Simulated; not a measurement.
# Se8Cr2Nb4, PBE: a self-consistent calculation at fixed positions

Program: an electronic-structure code (development build), plane waves with its own PAW datasets. The cell is strained, with displaced atoms. It was generated, and needn't be a real material.

## Input

Lengths are in Å, energies in eV and positions fractional. Keys for the starting density, mixing and convergence are left out.

```yaml
crystal:
  lattice:
    - [0.005939, 6.767313, -0.021956]
    - [4.117984, -1.705767, 5.65938]
    - [3.028669, 3.403579, -5.573594]
  atoms:
    - { symbol: Se, position: [0.372835, 0.266578, 0.955387] }
    - { symbol: Se, position: [0.841201, 0.266676, 0.981596] }
    - { symbol: Se, position: [0.138252, 0.717732, 0.048944] }
    - { symbol: Se, position: [0.663823, 0.720252, 0.004626] }
    - { symbol: Cr, position: [0.013823, 0.988341, 0.011117] }
    - { symbol: Cr, position: [0.444165, 0.008602, 0.028287] }
    - { symbol: Se, position: [0.207848, 0.76841, 0.501833] }
    - { symbol: Se, position: [0.66266, 0.78863, 0.567583] }
    - { symbol: Se, position: [0.354134, 0.242385, 0.437673] }
    - { symbol: Se, position: [0.850442, 0.210786, 0.436061] }
    - { symbol: Nb, position: [0.483311, 0.550716, 0.349271] }
    - { symbol: Nb, position: [0.959123, 0.489961, 0.298399] }
    - { symbol: Nb, position: [0.02574, 0.478341, 0.670416] }
    - { symbol: Nb, position: [0.552656, 0.520044, 0.675695] }
kpoints:
  mp_grid: { grid: [3, 3, 3], shift: [0.5, 0.5, 0.5] }
magnetization:
  spin_polarized: false
scf:
  occupations: { method: fermi_dirac }
  lower_state_search: "off"
hamiltonian:
  pseudopotentials: { kind: paw }
  xc: pbe
basis:
  ecutwfc: 420
```

## Result

- Free energy: -68722.0903 eV per cell, -4908.7207 eV per atom (its zero depends on the PAW datasets)
- Energy extrapolated to zero smearing: -68721.9001 eV per cell
- Valence electrons: 208
- k-points at the start of the run: 14
- Spin: not polarised

Electrons near each atom are the smooth valence density's integral over a sphere (radii in Å: Se 1.40, Cr 1.40, Nb 1.40). The spheres may overlap, only waves up to 11 Å⁻¹ are summed, and the values aren't ionic charges.

| Atom | Electrons |
|---|---|
| Se 1 | 15.10 |
| Se 2 | 15.16 |
| Se 3 | 15.17 |
| Se 4 | 15.20 |
| Cr 5 | 13.19 |
| Cr 6 | 13.33 |
| Se 7 | 15.40 |
| Se 8 | 15.66 |
| Se 9 | 15.41 |
| Se 10 | 15.39 |
| Nb 11 | 11.96 |
| Nb 12 | 11.63 |
| Nb 13 | 11.51 |
| Nb 14 | 11.80 |

Long-wave Fourier components of the smooth valence density, as its integral over the cell times exp(-iG·r), in electrons:

| h k l | d, Å | Re | Im |
|---|---|---|---|
| 0 1 0 | 6.320 | -17.4 | 2.41 |
| 1 0 0 | 5.952 | -3.49 | -0.28 |
| 0 0 1 | 5.721 | 7.07 | -7.10 |
| 0 1 -1 | 5.601 | 30.7 | 0.47 |
| 1 0 1 | 5.432 | -0.54 | -6.82 |
| 1 -1 1 | 5.385 | -3.09 | -6.25 |
| 1 -1 0 | 4.363 | -1.50 | -1.28 |
| 1 1 0 | 4.304 | 1.81 | -8.29 |
| 1 -1 2 | 3.591 | 2.14 | 2.27 |
| 0 1 1 | 3.551 | 16.8 | -4.80 |
| 0 2 -1 | 3.465 | 14.7 | -4.29 |
| 1 1 1 | 3.464 | -1.78 | -4.97 |
| 1 0 -1 | 3.457 | 10.8 | 6.25 |
| 1 -2 1 | 3.427 | 4.66 | -8.27 |

This state isn't known to be the ground state.
